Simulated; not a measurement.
# GdRe3, PBE: a self-consistent calculation at fixed positions

Program: an electronic-structure code (development build), plane waves with its own PAW datasets. The cell is a known structure type with other elements put in, at an estimated volume. It was generated, and needn't be a real material.

## Input

Lengths are in Å, energies in eV and positions fractional. Keys for the starting density, mixing and convergence are left out.

```yaml
crystal:
  lattice:
    - [4.107337, 0.0, 0.0]
    - [0.0, 4.107337, 0.0]
    - [0.0, 0.0, 4.107337]
  atoms:
    - { symbol: Gd, position: [0.0, 0.0, 0.0] }
    - { symbol: Re, position: [0.0, 0.5, 0.5] }
    - { symbol: Re, position: [0.5, 0.0, 0.5] }
    - { symbol: Re, position: [0.5, 0.5, 0.0] }
kpoints:
  mp_grid: { grid: [5, 5, 5], shift: [0.0, 0.0, 0.0] }
magnetization:
  spin_polarized: false
scf:
  occupations: { method: fermi_dirac }
  lower_state_search: "off"
hamiltonian:
  pseudopotentials: { kind: paw }
  xc: pbe
basis:
  ecutwfc: 420
```

## Result

- Free energy: -41927.4072 eV per cell, -10481.8518 eV per atom (its zero depends on the PAW datasets)
- Energy extrapolated to zero smearing: -41927.1269 eV per cell
- Valence electrons: 63
- k-points at the start of the run: 10
- Spin: not polarised

Electrons near each atom are the smooth valence density's integral over a sphere (radii in Å: Gd 1.40, Re 1.40). The spheres may overlap, only waves up to 11 Å⁻¹ are summed, and the values aren't ionic charges.

| Atom | Electrons |
|---|---|
| Gd 1 | 16.39 |
| Re 2 | 13.62 |
| Re 3 | 13.62 |
| Re 4 | 13.62 |

Long-wave Fourier components of the smooth valence density, as its integral over the cell times exp(-iG·r), in electrons:

| h k l | d, Å | Re | Im |
|---|---|---|---|
| 0 0 1 | 4.107 | 2.51 | 0.00 |
| 0 1 0 | 4.107 | 2.51 | 0.00 |
| 1 0 0 | 4.107 | 2.51 | 0.00 |
| 0 1 1 | 2.904 | 2.31 | 0.00 |
| 0 1 -1 | 2.904 | 2.31 | 0.00 |
| 1 0 1 | 2.904 | 2.31 | 0.00 |
| 1 0 -1 | 2.904 | 2.31 | 0.00 |
| 1 1 0 | 2.904 | 2.31 | 0.00 |
| 1 -1 0 | 2.904 | 2.31 | 0.00 |
| 1 1 1 | 2.371 | 26.3 | 0.00 |
| 1 1 -1 | 2.371 | 26.3 | 0.00 |
| 1 -1 1 | 2.371 | 26.3 | 0.00 |
| 1 -1 -1 | 2.371 | 26.3 | 0.00 |
| 0 0 2 | 2.054 | 20.9 | 0.00 |

This state isn't known to be the ground state.
